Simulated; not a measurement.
# W12Sb2Mn, r2SCAN: a self-consistent calculation at fixed positions

Program: an electronic-structure code (development build), plane waves with its own PAW datasets. The cell is disordered. It was generated, and needn't be a real material.

## Input

Lengths are in Å, energies in eV and positions fractional. Keys for the starting density, mixing and convergence are left out.

```yaml
crystal:
  lattice:
    - [6.921291, 1.344816, 0.726303]
    - [0.064258, 6.017966, -0.530422]
    - [-0.525056, 0.059168, 7.2599]
  atoms:
    - { symbol: W, position: [0.938943, 0.981618, 0.44378] }
    - { symbol: W, position: [0.513671, 0.410068, 0.505181] }
    - { symbol: W, position: [0.135776, 0.342512, 0.459205] }
    - { symbol: W, position: [0.780875, 0.256838, 0.764325] }
    - { symbol: Sb, position: [0.207486, 0.726499, 0.624085] }
    - { symbol: Sb, position: [0.152074, 0.115214, 0.798691] }
    - { symbol: W, position: [0.964483, 0.287119, 0.119453] }
    - { symbol: W, position: [0.479433, 0.624512, 0.865552] }
    - { symbol: Mn, position: [0.497712, 0.06283, 0.876699] }
    - { symbol: W, position: [0.093251, 0.661997, 0.989663] }
    - { symbol: W, position: [0.285107, 0.959737, 0.194364] }
    - { symbol: W, position: [0.491628, 0.933711, 0.518193] }
    - { symbol: W, position: [0.644412, 0.094236, 0.20385] }
    - { symbol: W, position: [0.640218, 0.629996, 0.212091] }
    - { symbol: W, position: [0.836882, 0.69082, 0.695608] }
kpoints:
  mp_grid: { grid: [3, 3, 3], shift: [0.0, 0.5, 0.0] }
magnetization:
  spin_polarized: false
scf:
  occupations: { method: fermi_dirac }
  lower_state_search: "off"
hamiltonian:
  pseudopotentials: { kind: paw }
  xc: r2scan
basis:
  ecutwfc: 500
```

## Result

- Free energy: -141647.2919 eV per cell, -9443.1528 eV per atom (its zero depends on the PAW datasets)
- Energy extrapolated to zero smearing: -141647.0225 eV per cell
- Valence electrons: 213
- k-points at the start of the run: 14
- Spin: not polarised

Electrons near each atom are the smooth valence density's integral over a sphere (radii in Å: W 1.40, Sb 1.40, Mn 1.40). The spheres may overlap, only waves up to 11 Å⁻¹ are summed, and the values aren't ionic charges.

| Atom | Electrons |
|---|---|
| W 1 | 12.31 |
| W 2 | 12.39 |
| W 3 | 12.30 |
| W 4 | 12.37 |
| Sb 5 | 13.81 |
| Sb 6 | 13.48 |
| W 7 | 12.39 |
| W 8 | 12.39 |
| Mn 9 | 14.64 |
| W 10 | 12.17 |
| W 11 | 12.30 |
| W 12 | 12.36 |
| W 13 | 12.32 |
| W 14 | 12.21 |
| W 15 | 12.25 |

Long-wave Fourier components of the smooth valence density, as its integral over the cell times exp(-iG·r), in electrons:

| h k l | d, Å | Re | Im |
|---|---|---|---|
| 0 0 1 | 7.247 | -6.50 | 16.4 |
| 1 0 0 | 6.950 | -7.09 | -4.07 |
| 0 1 0 | 5.908 | 17.2 | -0.08 |
| 1 0 1 | 5.145 | 6.50 | 3.30 |
| 1 1 0 | 5.005 | 3.32 | -16.6 |
| 1 0 -1 | 4.896 | -7.65 | 1.40 |
| 0 1 -1 | 4.791 | 7.74 | 3.37 |
| 0 1 1 | 4.393 | -6.02 | -7.02 |
| 1 1 -1 | 4.196 | 0.51 | -16.2 |
| 1 -1 0 | 4.124 | -15.6 | 0.79 |
| 1 1 1 | 4.045 | -10.8 | -6.64 |
| 1 -1 1 | 3.733 | -8.76 | -7.80 |
| 0 0 2 | 3.623 | -5.33 | -2.73 |
| 2 0 0 | 3.475 | 17.3 | -21.2 |

This state isn't known to be the ground state.
